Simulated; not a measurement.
# Tb2Te6, PBE: a self-consistent calculation at fixed positions

Program: an electronic-structure code (development build), plane waves with its own PAW datasets. The cell is a known structure type with other elements put in, at an estimated volume. It was generated, and needn't be a real material.

## Input

Lengths are in Å, energies in eV and positions fractional. Keys for the starting density, mixing and convergence are left out.

```yaml
crystal:
  lattice:
    - [4.32108011, 0.0, 0.0]
    - [2.16053956, -12.62359954, 0.0]
    - [0.0, 0.0, -4.27985168]
  atoms:
    - { symbol: Tb, position: [0.8307, 0.3386, 0.75], spin: 6.0 }
    - { symbol: Tb, position: [0.1693, 0.6614, 0.25], spin: -6.0 }
    - { symbol: Te, position: [0.70448, 0.59104, 0.75], spin: 0.0 }
    - { symbol: Te, position: [0.29552, 0.40896, 0.25], spin: 0.0 }
    - { symbol: Te, position: [0.42939, 0.14122, 0.75], spin: 0.0 }
    - { symbol: Te, position: [0.57061, 0.85878, 0.25], spin: 0.0 }
    - { symbol: Te, position: [0.92947, 0.14106, 0.25], spin: 0.0 }
    - { symbol: Te, position: [0.07053, 0.85894, 0.75], spin: 0.0 }
kpoints:
  mp_grid: { grid: [4, 2, 4], shift: [0.5, 0.0, 0.5] }
magnetization:
  spin_polarized: true
scf:
  occupations: { method: fermi_dirac }
hamiltonian:
  pseudopotentials: { kind: paw }
  xc: pbe
basis:
  ecutwfc: 420
```

## Result

- Free energy: -61774.7484 eV per cell, -7721.8436 eV per atom (its zero depends on the PAW datasets)
- Energy extrapolated to zero smearing: -61774.5849 eV per cell
- Valence electrons: 134
- k-points at the start of the run: 8
- Spin: collinear
- Total spin moment of the cell: about 0.0 μB

Electrons near each atom are the smooth valence density's integral over a sphere (radii in Å: Tb 1.40, Te 1.40). The spheres may overlap, only waves up to 11 Å⁻¹ are summed, and the values aren't ionic charges. The spin moments are the program's own, from other spheres that don't overlap.

| Atom | Electrons | Spin moment, μB |
|---|---|---|
| Tb 1 | 16.70 | 5.84 |
| Tb 2 | 16.70 | -5.84 |
| Te 3 | 14.21 | -0.01 |
| Te 4 | 14.21 | 0.01 |
| Te 5 | 14.07 | 0.00 |
| Te 6 | 14.07 | 0.00 |
| Te 7 | 14.07 | 0.00 |
| Te 8 | 14.07 | 0.00 |

Long-wave Fourier components of the smooth valence density, as its integral over the cell times exp(-iG·r), in electrons:

| h k l | d, Å | Re | Im |
|---|---|---|---|
| 0 1 0 | 12.624 | -6.34 | 0.00 |
| 0 2 0 | 6.312 | -14.1 | 0.00 |
| 1 0 0 | 4.259 | 7.06 | 0.00 |
| 1 1 0 | 4.259 | 7.06 | 0.00 |
| 0 3 0 | 4.208 | -10.1 | 0.00 |
| 0 1 1 | 4.053 | 11.0 | 0.00 |
| 0 1 -1 | 4.053 | -11.0 | 0.00 |
| 1 2 0 | 3.844 | -9.81 | 0.00 |
| 1 -1 0 | 3.844 | -9.81 | 0.00 |
| 0 2 1 | 3.542 | -3.55 | 0.00 |
| 0 2 -1 | 3.542 | 3.55 | 0.00 |
| 1 3 0 | 3.283 | -6.12 | 0.00 |
| 1 -2 0 | 3.283 | -6.12 | 0.00 |
| 0 4 0 | 3.156 | -62.9 | 0.00 |

This state isn't known to be the ground state. An open f shell has many self-consistent states, and a run often ends in a higher one.
